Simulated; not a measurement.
# Cr2N6C2, r2SCAN +U: a self-consistent calculation at fixed positions

Program: an electronic-structure code (development build), plane waves with its own PAW datasets. The cell is a known structure type with other elements put in, then strained and with its atoms displaced. It was generated, and needn't be a real material.

## Input

Lengths are in Å, energies in eV and positions fractional. Keys for the starting density, mixing and convergence are left out.

```yaml
crystal:
  lattice:
    - [2.534084, 4.135993, -0.045948]
    - [-2.472994, 4.100723, 0.02838]
    - [-0.09746, -2.756093, 4.897987]
  atoms:
    - { symbol: Cr, position: [0.003413, 0.992554, 0.002638], spin: 3.0 }
    - { symbol: Cr, position: [0.501989, 0.505948, 0.498954], spin: -3.0 }
    - { symbol: "N", position: [0.939699, 0.261838, 0.751686], spin: 0.0 }
    - { symbol: "N", position: [0.551723, 0.941998, 0.750926], spin: 0.0 }
    - { symbol: "N", position: [0.256011, 0.558224, 0.76235], spin: 0.0 }
    - { symbol: "N", position: [0.055175, 0.75006, 0.257625], spin: 0.0 }
    - { symbol: "N", position: [0.444918, 0.047395, 0.249509], spin: 0.0 }
    - { symbol: "N", position: [0.749273, 0.44925, 0.249454], spin: 0.0 }
    - { symbol: C, position: [0.249249, 0.247131, 0.743222], spin: 0.0 }
    - { symbol: C, position: [0.755199, 0.760463, 0.258788], spin: 0.0 }
kpoints:
  mp_grid: { grid: [5, 5, 4], shift: [0.0, 0.0, 0.5] }
magnetization:
  spin_polarized: true
scf:
  occupations: { method: fermi_dirac }
hamiltonian:
  pseudopotentials: { kind: paw }
  xc: r2scan
  hubbard:
    projectors: all-electron-ortho-atomic
    sites: [{ species: Cr, l: d, u_eff: 2.31 }]
    double_counting: amf
basis:
  ecutwfc: 500
```

## Result

- Free energy: -9574.7849 eV per cell, -957.4785 eV per atom (its zero depends on the PAW datasets)
- Energy extrapolated to zero smearing: -9574.7489 eV per cell
- Valence electrons: 66
- k-points at the start of the run: 50
- Spin: collinear
- Total spin moment of the cell: about -2.0 μB

Electrons near each atom are the smooth valence density's integral over a sphere (radii in Å: Cr 1.40, N 1.02, C 1.06). The spheres may overlap, only waves up to 11 Å⁻¹ are summed, and the values aren't ionic charges. The spin moments are the program's own, from other spheres that don't overlap.

| Atom | Electrons | Spin moment, μB |
|---|---|---|
| Cr 1 | 13.53 | -2.26 |
| Cr 2 | 13.56 | -2.24 |
| N 3 | 4.88 | 0.41 |
| N 4 | 4.86 | 0.41 |
| N 5 | 4.90 | 0.37 |
| N 6 | 4.99 | 0.32 |
| N 7 | 4.88 | 0.40 |
| N 8 | 4.87 | 0.42 |
| C 9 | 4.30 | -0.13 |
| C 10 | 4.42 | -0.12 |

Long-wave Fourier components of the smooth valence density, as its integral over the cell times exp(-iG·r), in electrons:

| h k l | d, Å | Re | Im |
|---|---|---|---|
| 0 0 1 | 4.890 | -0.07 | -0.28 |
| 0 1 0 | 4.109 | -0.06 | 1.38 |
| 1 0 0 | 4.099 | -0.14 | -0.07 |
| 1 1 -1 | 3.969 | -0.11 | 0.98 |
| 1 0 -1 | 3.759 | 13.3 | -0.21 |
| 0 1 -1 | 3.640 | 12.8 | 0.48 |
| 1 1 0 | 3.585 | 13.2 | -0.54 |
| 0 1 1 | 2.810 | 23.4 | -0.49 |
| 1 0 1 | 2.753 | 23.0 | -0.81 |
| 1 1 -2 | 2.744 | 23.8 | -0.03 |
| 1 -1 0 | 2.502 | 11.2 | -0.37 |
| 1 0 -2 | 2.457 | -0.05 | -0.02 |
| 0 0 2 | 2.445 | -3.80 | 0.61 |
| 2 1 -1 | 2.422 | 11.1 | -0.69 |

This state isn't known to be the ground state.
